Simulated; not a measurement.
# Eu3Ga4Ni4, a composed functional: a self-consistent calculation at fixed positions

Program: an electronic-structure code (development build), plane waves with its own PAW datasets. The cell is strained, with displaced atoms. It was generated, and needn't be a real material.

## Input

Lengths are in Å, energies in eV and positions fractional. Keys for the starting density, mixing and convergence are left out.

```yaml
crystal:
  lattice:
    - [-3.829793, 3.720228, 3.800091]
    - [3.71037, -3.770984, 3.731424]
    - [3.768256, 3.709447, -3.850847]
  atoms:
    - { symbol: Eu, position: [0.014477, 0.522487, 0.514994] }
    - { symbol: Eu, position: [0.532695, 0.032835, 0.523796] }
    - { symbol: Eu, position: [0.536337, 0.522319, 0.048111] }
    - { symbol: Ga, position: [0.578107, 0.593271, 0.584026] }
    - { symbol: Ga, position: [0.409133, 0.987245, 0.993112] }
    - { symbol: Ga, position: [0.013455, 0.988274, 0.416805] }
    - { symbol: Ga, position: [0.947978, 0.413892, 0.951593] }
    - { symbol: Ni, position: [0.233839, 0.213673, 0.215636] }
    - { symbol: Ni, position: [0.782885, 0.014133, 0.01563] }
    - { symbol: Ni, position: [0.002856, 0.987083, 0.759619] }
    - { symbol: Ni, position: [0.010191, 0.788731, 0.015146] }
kpoints:
  mp_grid: { grid: [4, 4, 4], shift: [0.0, 0.5, 0.0] }
magnetization:
  spin_polarized: false
scf:
  occupations: { method: gaussian, width: 0.1084 }
  lower_state_search: "off"
hamiltonian:
  pseudopotentials: { kind: paw }
  xc: { exchange: { b88: 0.31, rpbe: 0.69 }, correlation: pbe }
basis:
  ecutwfc: 420
```

## Result

- Free energy: -64874.1603 eV per cell, -5897.6509 eV per atom (its zero depends on the PAW datasets)
- Energy extrapolated to zero smearing: -64873.9656 eV per cell
- Valence electrons: 175
- k-points at the start of the run: 32
- Spin: not polarised

Electrons near each atom are the smooth valence density's integral over a sphere (radii in Å: Eu 1.40, Ga 1.40, Ni 1.38). The spheres may overlap, only waves up to 11 Å⁻¹ are summed, and the values aren't ionic charges.

| Atom | Electrons |
|---|---|
| Eu 1 | 14.77 |
| Eu 2 | 14.87 |
| Eu 3 | 14.80 |
| Ga 4 | 12.12 |
| Ga 5 | 12.20 |
| Ga 6 | 12.22 |
| Ga 7 | 12.23 |
| Ni 8 | 17.86 |
| Ni 9 | 17.75 |
| Ni 10 | 17.81 |
| Ni 11 | 18.03 |

Long-wave Fourier components of the smooth valence density, as its integral over the cell times exp(-iG·r), in electrons:

| h k l | d, Å | Re | Im |
|---|---|---|---|
| 1 0 -1 | 5.391 | 25.0 | -1.83 |
| 0 1 -1 | 5.325 | 25.3 | 0.26 |
| 1 -1 0 | 5.314 | 25.0 | -9.13 |
| 1 0 0 | 5.251 | 27.0 | 5.00 |
| 0 0 1 | 5.225 | 25.4 | 0.41 |
| 0 1 0 | 5.221 | 29.9 | 3.03 |
| 1 1 -1 | 3.764 | 9.03 | -6.56 |
| 1 -1 -1 | 3.737 | 8.34 | 6.68 |
| 1 -1 1 | 3.714 | 3.72 | -12.5 |
| 1 1 -2 | 3.102 | -10.1 | 11.9 |
| 2 -1 -1 | 3.095 | -9.70 | -9.14 |
| 2 0 -1 | 3.090 | -11.4 | -0.65 |
| 1 0 -2 | 3.075 | -7.84 | 3.55 |
| 2 -1 0 | 3.062 | -12.0 | -14.9 |

This state isn't known to be the ground state.
